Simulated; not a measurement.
# Ti7O16, PBE +U: a self-consistent calculation at fixed positions

Program: an electronic-structure code (development build), plane waves with its own PAW datasets. The cell is a crystal's, with a point defect. It was generated, and needn't be a real material.

## Input

Lengths are in Å, energies in eV and positions fractional. Keys for the starting density, mixing and convergence are left out.

```yaml
crystal:
  lattice:
    - [4.63963989, 4.63963989, 0.0]
    - [-4.63963989, 4.63963989, 0.0]
    - [0.0, 0.0, 5.98513546]
  atoms:
    - { symbol: Ti, position: [0.0, 0.0, 0.5] }
    - { symbol: Ti, position: [0.5, 0.5, 0.0] }
    - { symbol: Ti, position: [0.5, 0.5, 0.5] }
    - { symbol: Ti, position: [0.5, 0.0, 0.25] }
    - { symbol: Ti, position: [0.5, 0.0, 0.75] }
    - { symbol: Ti, position: [0.0, 0.5, 0.25] }
    - { symbol: Ti, position: [0.0, 0.5, 0.75] }
    - { symbol: O, position: [0.32365517, 0.0, 0.0] }
    - { symbol: O, position: [0.304, 0.0, 0.5] }
    - { symbol: O, position: [0.804, 0.5, 0.0] }
    - { symbol: O, position: [0.804, 0.5, 0.5] }
    - { symbol: O, position: [0.67634483, 0.0, 0.0], spin: 1.0 }
    - { symbol: O, position: [0.696, 0.0, 0.5] }
    - { symbol: O, position: [0.196, 0.5, 0.0] }
    - { symbol: O, position: [0.196, 0.5, 0.5] }
    - { symbol: O, position: [0.5, 0.696, 0.25] }
    - { symbol: O, position: [0.5, 0.696, 0.75] }
    - { symbol: O, position: [0.0, 0.208811581, 0.266341303], spin: 1.0 }
    - { symbol: O, position: [0.0, 0.208811581, 0.733658697], spin: 1.0 }
    - { symbol: O, position: [0.5, 0.304, 0.25] }
    - { symbol: O, position: [0.5, 0.304, 0.75] }
    - { symbol: O, position: [0.0, 0.791188419, 0.266341303] }
    - { symbol: O, position: [0.0, 0.791188419, 0.733658697], spin: 1.0 }
kpoints:
  mp_grid: { grid: [3, 3, 3], shift: [0.5, 0.5, 0.5] }
magnetization:
  spin_polarized: true
scf:
  occupations: { method: fermi_dirac }
hamiltonian:
  pseudopotentials: { kind: paw }
  xc: pbe
  hubbard:
    projectors: all-electron-ortho-atomic
    sites: [{ species: O, l: p, u_eff: 7.7 }]
basis:
  ecutwfc: 420
```

## Result

- Free energy: -26545.0332 eV per cell, -1154.1319 eV per atom (its zero depends on the PAW datasets)
- Energy extrapolated to zero smearing: -26544.9944 eV per cell
- Valence electrons: 180
- k-points at the start of the run: 14
- Spin: collinear
- Total spin moment of the cell: about 4.0 μB

Electrons near each atom are the smooth valence density's integral over a sphere (radii in Å: Ti 1.40, O 0.95). The spheres may overlap, only waves up to 11 Å⁻¹ are summed, and the values aren't ionic charges. The spin moments are the program's own, from other spheres that don't overlap.

| Atom | Electrons | Spin moment, μB |
|---|---|---|
| Ti 1 | 11.65 | -0.28 |
| Ti 2 | 11.56 | -0.01 |
| Ti 3 | 11.57 | -0.01 |
| Ti 4 | 11.84 | -0.13 |
| Ti 5 | 11.84 | -0.13 |
| Ti 6 | 11.86 | -0.17 |
| Ti 7 | 11.86 | -0.17 |
| O 8 | 5.65 | 0.57 |
| O 9 | 5.84 | 0.07 |
| O 10 | 5.84 | 0.04 |
| O 11 | 5.84 | 0.06 |
| O 12 | 5.65 | 0.57 |
| O 13 | 5.84 | 0.07 |
| O 14 | 5.84 | 0.04 |
| O 15 | 5.84 | 0.06 |
| O 16 | 5.84 | 0.01 |
| O 17 | 5.84 | 0.01 |
| O 18 | 5.56 | 0.73 |
| O 19 | 5.57 | 0.73 |
| O 20 | 5.84 | 0.01 |
| O 21 | 5.84 | 0.01 |
| O 22 | 5.57 | 0.73 |
| O 23 | 5.56 | 0.73 |

Long-wave Fourier components of the smooth valence density, as its integral over the cell times exp(-iG·r), in electrons:

| h k l | d, Å | Re | Im |
|---|---|---|---|
| 0 1 0 | 6.561 | -12.2 | 0.00 |
| 1 0 0 | 6.561 | -11.8 | 0.00 |
| 0 0 1 | 5.985 | -12.3 | 0.00 |
| 1 1 0 | 4.640 | -12.1 | 0.00 |
| 1 -1 0 | 4.640 | -12.1 | 0.00 |
| 0 1 1 | 4.422 | -9.52 | 0.00 |
| 0 1 -1 | 4.422 | -9.52 | 0.00 |
| 1 0 1 | 4.422 | -12.1 | 0.00 |
| 1 0 -1 | 4.422 | -12.1 | 0.00 |
| 1 1 1 | 3.667 | -9.57 | 0.00 |
| 1 1 -1 | 3.667 | -9.57 | 0.00 |
| 1 -1 1 | 3.667 | -9.57 | 0.00 |
| 1 -1 -1 | 3.667 | -9.57 | 0.00 |
| 0 2 0 | 3.281 | 59.4 | 0.00 |

This state isn't known to be the ground state.
